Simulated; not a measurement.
# SbO6EuBa2, r2SCAN: a self-consistent calculation at fixed positions

Program: an electronic-structure code (development build), plane waves with its own PAW datasets. The cell matches entry 1535913 of the Crystallography Open Database, at 0.972 times its volume per atom.

## Input

Lengths are in Å, energies in eV and positions fractional. Keys for the starting density, mixing and convergence are left out.

```yaml
crystal:
  lattice:
    - [0.0, 4.204316, 4.204316]
    - [4.204316, 0.0, 4.204316]
    - [4.204316, 4.204316, 0.0]
  atoms:
    - { symbol: Sb, position: [0.0, 0.0, 0.0] }
    - { symbol: O, position: [0.765, 0.235, 0.235] }
    - { symbol: O, position: [0.235, 0.765, 0.235] }
    - { symbol: O, position: [0.235, 0.765, 0.765] }
    - { symbol: O, position: [0.765, 0.235, 0.765] }
    - { symbol: O, position: [0.235, 0.235, 0.765] }
    - { symbol: O, position: [0.765, 0.765, 0.235] }
    - { symbol: Eu, position: [0.5, 0.5, 0.5] }
    - { symbol: Ba, position: [0.25, 0.25, 0.25] }
    - { symbol: Ba, position: [0.75, 0.75, 0.75] }
kpoints:
  mp_grid: { grid: [4, 4, 4], shift: [0.0, 0.0, 0.0] }
magnetization:
  spin_polarized: false
scf:
  occupations: { method: fermi_dirac, width: 0.0631 }
  lower_state_search: standard
hamiltonian:
  pseudopotentials: { kind: paw }
  xc: r2scan
basis:
  ecutwfc: 500
```

## Result

- Free energy: -30625.4097 eV per cell, -3062.5410 eV per atom (its zero depends on the PAW datasets)
- Energy extrapolated to zero smearing: -30625.4097 eV per cell
- Valence electrons: 88
- k-points at the start of the run: 8
- Spin: not polarised

Electrons near each atom are the smooth valence density's integral over a sphere (radii in Å: Sb 1.40, O 0.95, Eu 1.40, Ba 1.40). The spheres may overlap, only waves up to 11 Å⁻¹ are summed, and the values aren't ionic charges.

| Atom | Electrons |
|---|---|
| Sb 1 | 14.05 |
| O 2 | 5.77 |
| O 3 | 5.77 |
| O 4 | 5.77 |
| O 5 | 5.77 |
| O 6 | 5.77 |
| O 7 | 5.77 |
| Eu 8 | 15.04 |
| Ba 9 | 7.36 |
| Ba 10 | 7.36 |

Long-wave Fourier components of the smooth valence density, as its integral over the cell times exp(-iG·r), in electrons:

| h k l | d, Å | Re | Im |
|---|---|---|---|
| 0 0 1 | 4.855 | 1.58 | 0.00 |
| 0 1 0 | 4.855 | 1.58 | 0.00 |
| 1 0 0 | 4.855 | 1.58 | 0.00 |
| 1 1 1 | 4.855 | 1.58 | 0.00 |
| 0 1 1 | 4.204 | 22.9 | 0.00 |
| 1 0 1 | 4.204 | 22.9 | 0.00 |
| 1 1 0 | 4.204 | 22.9 | 0.00 |
| 0 1 -1 | 2.973 | 16.1 | 0.00 |
| 1 0 -1 | 2.973 | 16.1 | 0.00 |
| 1 1 2 | 2.973 | 16.1 | 0.00 |
| 1 2 1 | 2.973 | 16.1 | 0.00 |
| 1 -1 0 | 2.973 | 16.1 | 0.00 |
| 2 1 1 | 2.973 | 16.1 | 0.00 |
| 0 1 2 | 2.535 | -1.28 | 0.00 |

This state isn't known to be the ground state.
